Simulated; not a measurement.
# I2Sb2Se4Mn2, PBE: a self-consistent calculation at fixed positions

Program: an electronic-structure code (development build), plane waves with its own PAW datasets. The cell is strained, with displaced atoms. It was generated, and needn't be a real material.

## Input

Lengths are in Å, energies in eV and positions fractional. Keys for the starting density, mixing and convergence are left out.

```yaml
crystal:
  lattice:
    - [-0.016505, 4.012766, 0.006153]
    - [6.645315, -2.033617, -0.084259]
    - [0.34637, -0.016318, -10.230235]
  atoms:
    - { symbol: I, position: [0.362196, 0.720706, 0.918245] }
    - { symbol: I, position: [0.63451, 0.26584, 0.075663] }
    - { symbol: Sb, position: [0.299442, 0.595197, 0.312915] }
    - { symbol: Sb, position: [0.699246, 0.410395, 0.686907] }
    - { symbol: Se, position: [0.078348, 0.138413, 0.741367] }
    - { symbol: Se, position: [0.929578, 0.857905, 0.259293] }
    - { symbol: Se, position: [0.358825, 0.721466, 0.559554] }
    - { symbol: Se, position: [0.636869, 0.279837, 0.447583] }
    - { symbol: Mn, position: [0.988988, 0.999542, 0.496657] }
    - { symbol: Mn, position: [0.011479, 0.010355, 0.001653] }
kpoints:
  mp_grid: { grid: [5, 3, 2], shift: [0.0, 0.5, 0.0] }
magnetization:
  spin_polarized: false
scf:
  occupations: { method: fermi_dirac }
  lower_state_search: "off"
hamiltonian:
  pseudopotentials: { kind: paw }
  xc: pbe
basis:
  ecutwfc: 420
```

## Result

- Free energy: -57667.8408 eV per cell, -5766.7841 eV per atom (its zero depends on the PAW datasets)
- Energy extrapolated to zero smearing: -57667.5750 eV per cell
- Valence electrons: 158
- k-points at the start of the run: 16
- Spin: not polarised

Electrons near each atom are the smooth valence density's integral over a sphere (radii in Å: I 1.40, Sb 1.40, Se 1.40, Mn 1.40). The spheres may overlap, only waves up to 11 Å⁻¹ are summed, and the values aren't ionic charges.

| Atom | Electrons |
|---|---|
| I 1 | 15.06 |
| I 2 | 15.08 |
| Sb 3 | 12.94 |
| Sb 4 | 12.94 |
| Se 5 | 14.94 |
| Se 6 | 14.97 |
| Se 7 | 14.91 |
| Se 8 | 14.94 |
| Mn 9 | 14.03 |
| Mn 10 | 14.05 |

Long-wave Fourier components of the smooth valence density, as its integral over the cell times exp(-iG·r), in electrons:

| h k l | d, Å | Re | Im |
|---|---|---|---|
| 0 0 1 | 10.225 | -13.1 | 0.75 |
| 0 1 0 | 6.630 | 14.6 | -0.41 |
| 0 1 1 | 5.684 | 19.5 | -2.38 |
| 0 1 -1 | 5.450 | -2.97 | -0.20 |
| 0 0 2 | 5.113 | 18.0 | 0.04 |
| 0 1 2 | 4.142 | 0.01 | -3.16 |
| 0 1 -2 | 3.962 | 29.8 | -2.30 |
| 1 -1 0 | 3.849 | 9.11 | -0.01 |
| 1 0 0 | 3.832 | 7.37 | -1.00 |
| 1 -1 -1 | 3.622 | 8.29 | 0.00 |
| 1 0 1 | 3.601 | 10.2 | -2.66 |
| 1 -1 1 | 3.583 | -4.68 | -0.10 |
| 1 0 -1 | 3.576 | -5.61 | -0.44 |
| 0 0 3 | 3.408 | 12.3 | -0.17 |

This state isn't known to be the ground state.
